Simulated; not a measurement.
# RbHgN3O6, PBE: a self-consistent calculation at fixed positions

Program: an electronic-structure code (development build), plane waves with its own PAW datasets. The cell is disordered. It was generated, and needn't be a real material.

## Input

Lengths are in Å, energies in eV and positions fractional. Keys for the starting density, mixing and convergence are left out.

```yaml
crystal:
  lattice:
    - [5.248321, 0.726133, 0.35706]
    - [-0.185449, 6.207566, -0.010929]
    - [-1.360857, 0.223465, 5.515215]
  atoms:
    - { symbol: Rb, position: [0.852981, 0.931739, 0.111472] }
    - { symbol: Hg, position: [0.512902, 0.479067, 0.905323] }
    - { symbol: "N", position: [0.673273, 0.136662, 0.576572] }
    - { symbol: "N", position: [0.866898, 0.431338, 0.297893] }
    - { symbol: "N", position: [0.327919, 0.568257, 0.283743] }
    - { symbol: O, position: [0.362386, 0.127362, 0.27824] }
    - { symbol: O, position: [0.022651, 0.570916, 0.775344] }
    - { symbol: O, position: [0.12523, 0.359226, 0.063696] }
    - { symbol: O, position: [0.684374, 0.699757, 0.566201] }
    - { symbol: O, position: [0.310512, 0.320615, 0.536785] }
    - { symbol: O, position: [0.256977, 0.789564, 0.608522] }
kpoints:
  mp_grid: { grid: [4, 3, 3], shift: [0.5, 0.0, 0.5] }
magnetization:
  spin_polarized: false
scf:
  occupations: { method: fermi_dirac }
  lower_state_search: "off"
hamiltonian:
  pseudopotentials: { kind: paw }
  xc: pbe
basis:
  ecutwfc: 420
```

## Result

- Free energy: -21599.8889 eV per cell, -1963.6263 eV per atom (its zero depends on the PAW datasets)
- Energy extrapolated to zero smearing: -21599.6890 eV per cell
- Valence electrons: 80
- k-points at the start of the run: 18
- Spin: not polarised

Electrons near each atom are the smooth valence density's integral over a sphere (radii in Å: Rb 1.40, Hg 1.40, N 1.02, O 0.95). The spheres may overlap, only waves up to 11 Å⁻¹ are summed, and the values aren't ionic charges.

| Atom | Electrons |
|---|---|
| Rb 1 | 7.44 |
| Hg 2 | 18.28 |
| N 3 | 4.04 |
| N 4 | 4.05 |
| N 5 | 4.05 |
| O 6 | 5.18 |
| O 7 | 5.17 |
| O 8 | 5.21 |
| O 9 | 5.15 |
| O 10 | 5.15 |
| O 11 | 5.15 |

Long-wave Fourier components of the smooth valence density, as its integral over the cell times exp(-iG·r), in electrons:

| h k l | d, Å | Re | Im |
|---|---|---|---|
| 0 1 0 | 6.162 | -23.4 | -2.85 |
| 0 0 1 | 5.595 | 3.55 | 3.55 |
| 1 0 0 | 5.201 | -12.4 | -4.19 |
| 0 1 1 | 4.280 | -18.1 | -14.5 |
| 1 1 0 | 4.224 | 3.42 | 9.47 |
| 1 0 -1 | 4.185 | 1.57 | 9.80 |
| 0 1 -1 | 4.017 | -3.53 | 7.20 |
| 1 -1 0 | 3.765 | 13.2 | 0.73 |
| 1 1 -1 | 3.538 | 11.3 | -6.51 |
| 1 0 1 | 3.519 | -2.20 | -3.64 |
| 1 -1 -1 | 3.391 | 9.12 | 1.96 |
| 1 1 1 | 3.225 | 7.45 | 11.1 |
| 0 2 0 | 3.081 | 10.5 | 2.80 |
| 1 -1 1 | 2.911 | 14.1 | 3.83 |

This state isn't known to be the ground state.
